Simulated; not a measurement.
# NiCa2N2, PBE +U with spin-orbit coupling: a self-consistent calculation at fixed positions

Program: an electronic-structure code (development build), plane waves with its own PAW datasets. The cell is strained, with displaced atoms. It was generated, and needn't be a real material.

## Input

Lengths are in Å, energies in eV and positions fractional. Keys for the starting density, mixing and convergence are left out.

```yaml
crystal:
  lattice:
    - [0.006305, 3.644986, -0.010683]
    - [3.689325, 0.006305, -0.022813]
    - [1.886755, 1.84388, -6.172899]
  atoms:
    - { symbol: Ni, position: [0.955697, 0.025892, 0.998341], spin: 2, spin_axis: [0.28106, 0.27467, -0.91954] }
    - { symbol: Ca, position: [0.340663, 0.294343, 0.34146] }
    - { symbol: Ca, position: [0.719322, 0.656284, 0.706903] }
    - { symbol: "N", position: [0.127358, 0.14888, 0.698078] }
    - { symbol: "N", position: [0.908905, 0.855923, 0.236559] }
kpoints:
  mp_grid: { grid: [5, 5, 3], shift: [0.0, 0.5, 0.0] }
magnetization:
  noncollinear: true
  spin_orbit: true
scf:
  occupations: { method: fermi_dirac }
hamiltonian:
  pseudopotentials: { kind: paw_fr }
  xc: pbe
  hubbard:
    projectors: all-electron-ortho-atomic
    sites: [{ species: Ni, l: d, u: 6.13, j: 0.43 }]
basis:
  ecutwfc: 420
```

## Result

- Free energy: -10240.7168 eV per cell, -2048.1434 eV per atom (its zero depends on the PAW datasets)
- Energy extrapolated to zero smearing: -10240.7152 eV per cell
- Valence electrons: 48
- k-points at the start of the run: 75
- Spin: spinor wavefunctions
- Total spin moment of the cell: about (0.6, 1.9, -0.5) μB

Electrons near each atom are the smooth valence density's integral over a sphere (radii in Å: Ni 1.38, Ca 1.40, N 1.02). The spheres may overlap, only waves up to 11 Å⁻¹ are summed, and the values aren't ionic charges. The spin moments are the program's own, under a smooth weight round each atom that overlaps its neighbours', so an atom can show some of a neighbour's spin and they needn't add up to the total.

| Atom | Electrons | Spin moment (x, y, z), μB |
|---|---|---|
| Ni 1 | 19.02 | 0.32, 1.08, -0.26 |
| Ca 2 | 8.59 | 0.02, 0.07, -0.02 |
| Ca 3 | 8.56 | 0.01, 0.03, -0.01 |
| N 4 | 4.84 | 0.07, 0.25, -0.06 |
| N 5 | 5.21 | 0.16, 0.54, -0.13 |

Eigenvalues of the Hubbard occupation matrices (spin and orbital together):

- Ni 1 3d: 0.43 0.47 0.84 0.87 0.98 0.98 0.98 0.99 0.99 0.99

Long-wave Fourier components of the smooth valence density, as its integral over the cell times exp(-iG·r), in electrons:

| h k l | d, Å | Re | Im |
|---|---|---|---|
| 0 0 1 | 6.156 | 8.75 | 1.03 |
| 0 1 1 | 3.546 | 11.6 | -1.11 |
| 0 1 0 | 3.522 | 13.8 | -3.33 |
| 1 0 1 | 3.501 | 9.71 | 7.53 |
| 1 0 0 | 3.489 | 15.3 | 4.14 |
| 0 0 2 | 3.078 | -0.01 | -0.35 |
| 0 1 2 | 2.761 | 18.1 | -5.31 |
| 1 0 2 | 2.733 | 15.5 | -2.52 |
| 0 1 -1 | 2.727 | 17.3 | 2.13 |
| 1 0 -1 | 2.717 | 18.3 | 4.50 |
| 1 1 1 | 2.597 | 27.6 | 0.35 |
| 1 -1 0 | 2.588 | 26.3 | 1.42 |
| 1 1 2 | 2.404 | 9.78 | 1.53 |
| 1 -1 -1 | 2.390 | 7.17 | 5.58 |

This state isn't known to be the ground state.
